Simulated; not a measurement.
# In2Te4K2, PBE: a self-consistent calculation at fixed positions

Program: an electronic-structure code (development build), plane waves with its own PAW datasets. The cell is strained, with displaced atoms. It was generated, and needn't be a real material.

## Input

Lengths are in Å, energies in eV and positions fractional. Keys for the starting density, mixing and convergence are left out.

```yaml
crystal:
  lattice:
    - [-4.351578, 4.183823, 3.954276]
    - [4.197304, -4.090171, 3.668441]
    - [4.553888, 4.292481, -3.846304]
  atoms:
    - { symbol: In, position: [0.723137, 0.239108, 0.480669] }
    - { symbol: In, position: [0.240151, 0.739763, 0.502336] }
    - { symbol: Te, position: [0.666733, 0.15739, 0.813593] }
    - { symbol: Te, position: [0.186825, 0.325719, 0.508399] }
    - { symbol: Te, position: [0.310625, 0.828211, 0.125996] }
    - { symbol: Te, position: [0.845116, 0.680151, 0.510936] }
    - { symbol: K, position: [0.231825, 0.251674, 0.016237] }
    - { symbol: K, position: [0.755997, 0.750754, 0.013491] }
kpoints:
  mp_grid: { grid: [3, 3, 3], shift: [0.5, 0.5, 0.5] }
magnetization:
  spin_polarized: false
scf:
  occupations: { method: fermi_dirac }
  lower_state_search: "off"
hamiltonian:
  pseudopotentials: { kind: paw }
  xc: pbe
basis:
  ecutwfc: 420
```

## Result

- Free energy: -42196.3011 eV per cell, -5274.5376 eV per atom (its zero depends on the PAW datasets)
- Energy extrapolated to zero smearing: -42196.3006 eV per cell
- Valence electrons: 108
- k-points at the start of the run: 14
- Spin: not polarised

Electrons near each atom are the smooth valence density's integral over a sphere (radii in Å: In 1.40, Te 1.40, K 1.40). The spheres may overlap, only waves up to 11 Å⁻¹ are summed, and the values aren't ionic charges.

| Atom | Electrons |
|---|---|
| In 1 | 11.43 |
| In 2 | 11.44 |
| Te 3 | 14.16 |
| Te 4 | 14.13 |
| Te 5 | 14.11 |
| Te 6 | 14.17 |
| K 7 | 7.83 |
| K 8 | 7.82 |

Long-wave Fourier components of the smooth valence density, as the integral over the cell of the density times exp(-iG·r), in electrons:

| h k l | d, Å | Re | Im |
|---|---|---|---|
| 0 0 1 | 6.231 | -19.8 | 2.00 |
| 1 -1 0 | 5.941 | -18.7 | -2.36 |
| 1 0 -1 | 5.863 | 1.80 | -0.98 |
| 1 0 0 | 5.738 | 1.02 | -2.28 |
| 0 1 0 | 5.627 | 1.88 | 0.85 |
| 0 1 -1 | 5.589 | 2.11 | 2.25 |
| 1 -1 -1 | 4.369 | 6.38 | 3.91 |
| 1 -1 1 | 4.234 | 3.43 | 0.04 |
| 1 1 -1 | 3.808 | 15.6 | -6.79 |
| 1 0 -2 | 3.551 | 32.9 | -6.06 |
| 0 1 1 | 3.478 | 28.5 | 4.06 |
| 2 -1 -1 | 3.474 | -31.8 | 3.92 |
| 1 0 1 | 3.468 | -27.6 | -3.49 |
| 0 1 -2 | 3.451 | -31.3 | 6.00 |

This state isn't known to be the ground state.
